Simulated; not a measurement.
# C4B2N2Sr4Tl4, a composed functional: a self-consistent calculation at fixed positions

Program: an electronic-structure code (development build), plane waves with its own PAW datasets. The cell is a stack of two films. It was generated, and needn't be a real material.

## Input

Lengths are in Å, energies in eV and positions fractional. Keys for the starting density, mixing and convergence are left out.

```yaml
crystal:
  lattice:
    - [3.768759, 0.04441, 0.00815]
    - [-0.062431, -5.279876, -0.080453]
    - [0.033177, 0.232961, 15.751208]
  atoms:
    - { symbol: C, position: [0.253826, 0.848886, 0.102861] }
    - { symbol: C, position: [0.735933, 0.089847, 0.036322] }
    - { symbol: B, position: [0.753936, 0.589921, 0.031855] }
    - { symbol: B, position: [0.25396, 0.349395, 0.107353] }
    - { symbol: "N", position: [0.97919, 0.846335, 0.03475] }
    - { symbol: "N", position: [0.976624, 0.344595, 0.038388] }
    - { symbol: C, position: [0.48583, 0.092601, 0.103876] }
    - { symbol: C, position: [0.521004, 0.613368, 0.104175] }
    - { symbol: Sr, position: [0.911386, 0.477137, 0.256388] }
    - { symbol: Sr, position: [0.885363, 0.949358, 0.470111] }
    - { symbol: Sr, position: [0.93366, 0.454228, 0.666468] }
    - { symbol: Sr, position: [0.907162, 0.942707, 0.882556] }
    - { symbol: Tl, position: [0.432633, 0.93802, 0.263057] }
    - { symbol: Tl, position: [0.421886, 0.463354, 0.468381] }
    - { symbol: Tl, position: [0.432068, 0.948089, 0.677402] }
    - { symbol: Tl, position: [0.435586, 0.445656, 0.885975] }
kpoints:
  mp_grid: { grid: [5, 4, 2], shift: [0.5, 0.0, 0.5] }
magnetization:
  spin_polarized: false
scf:
  occupations: { method: gaussian, width: 0.0111 }
  lower_state_search: "off"
hamiltonian:
  pseudopotentials: { kind: paw }
  xc: { exchange: { pbe: 0.38, rpbe: 0.62 }, correlation: pbesol }
basis:
  ecutwfc: 420
```

## Result

- Free energy: -62192.8401 eV per cell, -3887.0525 eV per atom (its zero depends on the PAW datasets)
- Energy extrapolated to zero smearing: -62192.8400 eV per cell
- Valence electrons: 124
- k-points at the start of the run: 20
- Spin: not polarised

Electrons near each atom are the smooth valence density's integral over a sphere (radii in Å: C 1.06, B 1.15, N 1.02, Sr 1.40, Tl 1.40). The spheres may overlap, only waves up to 11 Å⁻¹ are summed, and the values aren't ionic charges.

| Atom | Electrons |
|---|---|
| C 1 | 4.22 |
| C 2 | 4.27 |
| B 3 | 3.92 |
| B 4 | 3.57 |
| N 5 | 5.22 |
| N 6 | 5.17 |
| C 7 | 4.42 |
| C 8 | 4.22 |
| Sr 9 | 8.09 |
| Sr 10 | 8.08 |
| Sr 11 | 8.07 |
| Sr 12 | 8.14 |
| Tl 13 | 11.38 |
| Tl 14 | 11.37 |
| Tl 15 | 11.37 |
| Tl 16 | 11.34 |

Long-wave Fourier components of the smooth valence density, as its integral over the cell times exp(-iG·r), in electrons:

| h k l | d, Å | Re | Im |
|---|---|---|---|
| 0 0 1 | 15.746 | 10.9 | -4.71 |
| 0 0 2 | 7.873 | 7.40 | -6.43 |
| 0 1 0 | 5.277 | 0.79 | 3.84 |
| 0 0 3 | 5.249 | 2.50 | -0.25 |
| 0 1 -1 | 5.049 | -1.55 | 0.36 |
| 0 1 1 | 4.959 | 3.65 | -2.11 |
| 0 1 -2 | 4.445 | -8.79 | 1.87 |
| 0 1 2 | 4.324 | -4.96 | -9.69 |
| 0 0 4 | 3.936 | 3.86 | 8.79 |
| 0 1 -3 | 3.778 | 8.27 | 3.03 |
| 1 0 0 | 3.768 | -10.0 | -0.84 |
| 1 0 1 | 3.668 | 3.87 | 3.57 |
| 0 1 3 | 3.667 | 6.77 | 0.12 |
| 1 0 -1 | 3.661 | 5.26 | 1.45 |

This state isn't known to be the ground state.
